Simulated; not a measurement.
# Zr8O16, PBE +U: a self-consistent calculation at fixed positions

Program: an electronic-structure code (development build), plane waves with its own PAW datasets. The cell is a crystal's, with a point defect. It was generated, and needn't be a real material.

## Input

Lengths are in Å, energies in eV and positions fractional. Keys for the starting density, mixing and convergence are left out.

```yaml
crystal:
  lattice:
    - [0.0, 5.13313686, 5.13313686]
    - [5.13313686, 0.0, 5.13313686]
    - [5.13313686, 5.13313686, 0.0]
  atoms:
    - { symbol: Zr, position: [0.004259018, 0.004259018, 0.004259018] }
    - { symbol: Zr, position: [0.004259018, 0.004259018, 0.487222946] }
    - { symbol: Zr, position: [0.004259018, 0.487222946, 0.004259018] }
    - { symbol: Zr, position: [0.0, 0.5, 0.5] }
    - { symbol: Zr, position: [0.487222946, 0.004259018, 0.004259018] }
    - { symbol: Zr, position: [0.5, 0.0, 0.5] }
    - { symbol: Zr, position: [0.5, 0.5, 0.0] }
    - { symbol: Zr, position: [0.5, 0.5, 0.5] }
    - { symbol: O, position: [0.125, 0.125, 0.125] }
    - { symbol: O, position: [0.125, 0.125, 0.625] }
    - { symbol: O, position: [0.125, 0.625, 0.125] }
    - { symbol: O, position: [0.125, 0.625, 0.625] }
    - { symbol: O, position: [0.625, 0.125, 0.125] }
    - { symbol: O, position: [0.625, 0.125, 0.625] }
    - { symbol: O, position: [0.625, 0.625, 0.125] }
    - { symbol: O, position: [0.625, 0.625, 0.625] }
    - { symbol: O, position: [0.375, 0.375, 0.375] }
    - { symbol: O, position: [0.375, 0.375, 0.875] }
    - { symbol: O, position: [0.375, 0.875, 0.375] }
    - { symbol: O, position: [0.375, 0.875, 0.875] }
    - { symbol: O, position: [0.875, 0.375, 0.375] }
    - { symbol: O, position: [0.875, 0.375, 0.875] }
    - { symbol: O, position: [0.875, 0.875, 0.375] }
    - { symbol: O, position: [0.875, 0.875, 0.875], spin: 1.0 }
kpoints:
  mp_grid: { grid: [3, 3, 3], shift: [0.0, 0.0, 0.0] }
magnetization:
  spin_polarized: true
scf:
  occupations: { method: fermi_dirac, width: 0.0331 }
hamiltonian:
  pseudopotentials: { kind: paw }
  xc: pbe
  hubbard:
    projectors: all-electron-ortho-atomic
    sites: [{ species: O, l: p, u_eff: 6.37 }]
basis:
  ecutwfc: 420
total_charge: 1
```

## Result

- Free energy: -42560.1686 eV per cell, -1773.3404 eV per atom (its zero depends on the PAW datasets)
- Energy extrapolated to zero smearing: -42560.1686 eV per cell
- Valence electrons: 191
- k-points at the start of the run: 14 (the crystal's symmetry wasn't imposed)
- Spin: collinear
- Total spin moment of the cell: about 1.0 μB

Electrons near each atom are the smooth valence density's integral over a sphere (radii in Å: Zr 1.40, O 0.95). The spheres may overlap, only waves up to 11 Å⁻¹ are summed, and the values aren't ionic charges. The spin moments are the program's own, from other spheres that don't overlap.

| Atom | Electrons | Spin moment, μB |
|---|---|---|
| Zr 1 | 9.92 | 0.00 |
| Zr 2 | 9.92 | 0.00 |
| Zr 3 | 9.92 | 0.00 |
| Zr 4 | 9.89 | 0.00 |
| Zr 5 | 9.92 | 0.00 |
| Zr 6 | 9.89 | 0.00 |
| Zr 7 | 9.89 | 0.00 |
| Zr 8 | 9.89 | 0.00 |
| O 9 | 5.91 | 0.02 |
| O 10 | 5.84 | 0.00 |
| O 11 | 5.83 | 0.10 |
| O 12 | 5.84 | 0.00 |
| O 13 | 5.84 | 0.00 |
| O 14 | 5.83 | 0.10 |
| O 15 | 5.84 | 0.00 |
| O 16 | 5.85 | 0.00 |
| O 17 | 5.85 | 0.02 |
| O 18 | 5.86 | 0.00 |
| O 19 | 5.86 | 0.00 |
| O 20 | 5.86 | 0.00 |
| O 21 | 5.86 | 0.00 |
| O 22 | 5.86 | 0.00 |
| O 23 | 5.86 | 0.00 |
| O 24 | 5.60 | 0.74 |

Long-wave Fourier components of the smooth valence density, as its integral over the cell times exp(-iG·r), in electrons:

| h k l | d, Å | Re | Im |
|---|---|---|---|
| 0 1 0 | 5.927 | -0.15 | -1.59 |
| 1 0 0 | 5.927 | -0.15 | -1.59 |
| 0 0 1 | 5.927 | -0.15 | -1.59 |
| 1 1 1 | 5.927 | 0.15 | -1.59 |
| 0 1 1 | 5.133 | 0.00 | -2.08 |
| 1 0 1 | 5.133 | 0.00 | -1.93 |
| 1 1 0 | 5.133 | 0.00 | -2.08 |
| 1 -1 0 | 3.630 | -0.12 | 0.00 |
| 1 2 1 | 3.630 | 0.30 | 0.00 |
| 2 1 1 | 3.630 | 0.12 | 0.00 |
| 0 1 -1 | 3.630 | -0.12 | 0.00 |
| 1 0 -1 | 3.630 | -0.30 | 0.00 |
| 1 1 2 | 3.630 | 0.12 | 0.00 |
| 0 2 1 | 3.095 | 0.11 | -0.48 |

This state isn't known to be the ground state.
